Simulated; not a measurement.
# ISr2Rh, a composed functional: a self-consistent calculation at fixed positions

Program: an electronic-structure code (development build), plane waves with its own PAW datasets. The cell is a known structure type with other elements put in, at an estimated volume. It was generated, and needn't be a real material.

## Input

Lengths are in Å, energies in eV and positions fractional. Keys for the starting density, mixing and convergence are left out.

```yaml
crystal:
  lattice:
    - [4.068892, 0.0, 0.0]
    - [-2.034446, 3.523769, 0.0]
    - [0.0, -2.349176, 7.807794]
  atoms:
    - { symbol: I, position: [0.0, 0.0, 0.0] }
    - { symbol: Sr, position: [0.22397, 0.44794, 0.67191] }
    - { symbol: Sr, position: [0.77603, 0.55206, 0.32809] }
    - { symbol: Rh, position: [0.5, 0.0, 0.5] }
kpoints:
  mp_grid: { grid: [5, 5, 3], shift: [0.0, 0.5, 0.5] }
magnetization:
  spin_polarized: false
scf:
  occupations: { method: fermi_dirac }
  lower_state_search: "off"
hamiltonian:
  pseudopotentials: { kind: paw }
  xc: { exchange: r2scan, correlation: pbe }
basis:
  ecutwfc: 500
```

## Result

- Free energy: -21053.8226 eV per cell, -5263.4557 eV per atom (its zero depends on the PAW datasets)
- Energy extrapolated to zero smearing: -21053.8101 eV per cell
- Valence electrons: 54
- k-points at the start of the run: 24
- Spin: not polarised

Electrons near each atom are the smooth valence density's integral over a sphere (radii in Å: I 1.40, Sr 1.40, Rh 1.40). The spheres may overlap, only waves up to 11 Å⁻¹ are summed, and the values aren't ionic charges.

| Atom | Electrons |
|---|---|
| I 1 | 15.17 |
| Sr 2 | 8.28 |
| Sr 3 | 8.28 |
| Rh 4 | 16.67 |

Long-wave Fourier components of the smooth valence density, as its integral over the cell times exp(-iG·r), in electrons:

| h k l | d, Å | Re | Im |
|---|---|---|---|
| 0 0 1 | 7.808 | -8.50 | 0.00 |
| 0 0 2 | 3.904 | 18.8 | 0.00 |
| 1 0 0 | 3.485 | 0.97 | 0.00 |
| 1 -1 0 | 3.485 | 0.97 | 0.00 |
| 0 1 -1 | 3.485 | 0.97 | 0.00 |
| 0 1 0 | 3.374 | 13.1 | 0.00 |
| 1 0 -1 | 3.374 | 13.1 | 0.00 |
| 1 -1 1 | 3.374 | 13.1 | 0.00 |
| 0 1 -2 | 3.019 | 28.6 | 0.00 |
| 1 0 1 | 3.019 | 28.6 | 0.00 |
| 1 -1 -1 | 3.019 | 28.6 | 0.00 |
| 0 1 1 | 2.816 | 5.55 | 0.00 |
| 1 0 -2 | 2.816 | 5.55 | 0.00 |
| 1 -1 2 | 2.816 | 5.55 | 0.00 |

This state isn't known to be the ground state.
